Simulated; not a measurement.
# YCl6LiCs2, r2SCAN with spin-orbit coupling: a self-consistent calculation at fixed positions

Program: an electronic-structure code (development build), plane waves with its own PAW datasets. The cell is strained, with displaced atoms. It was generated, and needn't be a real material.

## Input

Lengths are in Å, energies in eV and positions fractional. Keys for the starting density, mixing and convergence are left out.

```yaml
crystal:
  lattice:
    - [-0.031768, 5.341072, 5.296605]
    - [5.316936, -0.080484, 5.345321]
    - [5.233846, 5.306698, 0.002606]
  atoms:
    - { symbol: "Y", position: [0.981167, 0.966731, 0.016894] }
    - { symbol: Cl, position: [0.769707, 0.277237, 0.241162] }
    - { symbol: Cl, position: [0.277616, 0.691635, 0.244923] }
    - { symbol: Cl, position: [0.233064, 0.767137, 0.78873] }
    - { symbol: Cl, position: [0.782093, 0.219933, 0.717559] }
    - { symbol: Cl, position: [0.243537, 0.231827, 0.77731] }
    - { symbol: Cl, position: [0.699663, 0.746908, 0.243847] }
    - { symbol: Li, position: [0.513513, 0.515933, 0.489537] }
    - { symbol: Cs, position: [0.233438, 0.279495, 0.237491] }
    - { symbol: Cs, position: [0.782675, 0.738806, 0.74091] }
kpoints:
  mp_grid: { grid: [3, 3, 3], shift: [0.5, 0.5, 0.5] }
magnetization:
  noncollinear: true
  spin_orbit: true
scf:
  occupations: { method: fermi_dirac, width: 0.0114 }
hamiltonian:
  pseudopotentials: { kind: paw_fr }
  xc: r2scan
basis:
  ecutwfc: 500
```

## Result

- Free energy: -21928.5346 eV per cell, -2192.8535 eV per atom (its zero depends on the PAW datasets)
- Energy extrapolated to zero smearing: -21928.5346 eV per cell
- Valence electrons: 74
- k-points at the start of the run: 14
- Spin: spinor wavefunctions, with every site's spin moment under 0.01 μB

Electrons near each atom are the smooth valence density's integral over a sphere (radii in Å: Y 1.40, Cl 1.28, Li 1.40, Cs 1.40). The spheres may overlap, only waves up to 11 Å⁻¹ are summed, and the values aren't ionic charges.

| Atom | Electrons |
|---|---|
| Y 1 | 8.84 |
| Cl 2 | 6.24 |
| Cl 3 | 6.24 |
| Cl 4 | 6.36 |
| Cl 5 | 6.25 |
| Cl 6 | 6.23 |
| Cl 7 | 6.28 |
| Li 8 | 2.60 |
| Cs 9 | 6.68 |
| Cs 10 | 6.68 |

Long-wave Fourier components of the smooth valence density, as its integral over the cell times exp(-iG·r), in electrons:

| h k l | d, Å | Re | Im |
|---|---|---|---|
| 0 1 0 | 6.230 | 3.51 | 1.74 |
| 1 0 0 | 6.155 | 8.13 | 0.74 |
| 1 1 1 | 6.106 | 3.40 | 1.61 |
| 0 0 1 | 6.102 | 8.33 | -1.46 |
| 1 0 1 | 5.363 | 9.45 | 0.74 |
| 1 1 0 | 5.319 | 9.34 | 0.01 |
| 0 1 1 | 5.290 | 9.30 | 7.77 |
| 1 -1 0 | 3.807 | 8.42 | 3.43 |
| 0 1 -1 | 3.793 | 7.65 | -2.57 |
| 1 2 1 | 3.769 | 6.97 | 6.95 |
| 2 1 1 | 3.761 | 7.87 | -4.54 |
| 1 0 -1 | 3.733 | 7.62 | -5.70 |
| 1 1 2 | 3.726 | 8.33 | 1.98 |
| 1 -1 1 | 3.257 | 8.65 | -1.45 |

This state isn't known to be the ground state.
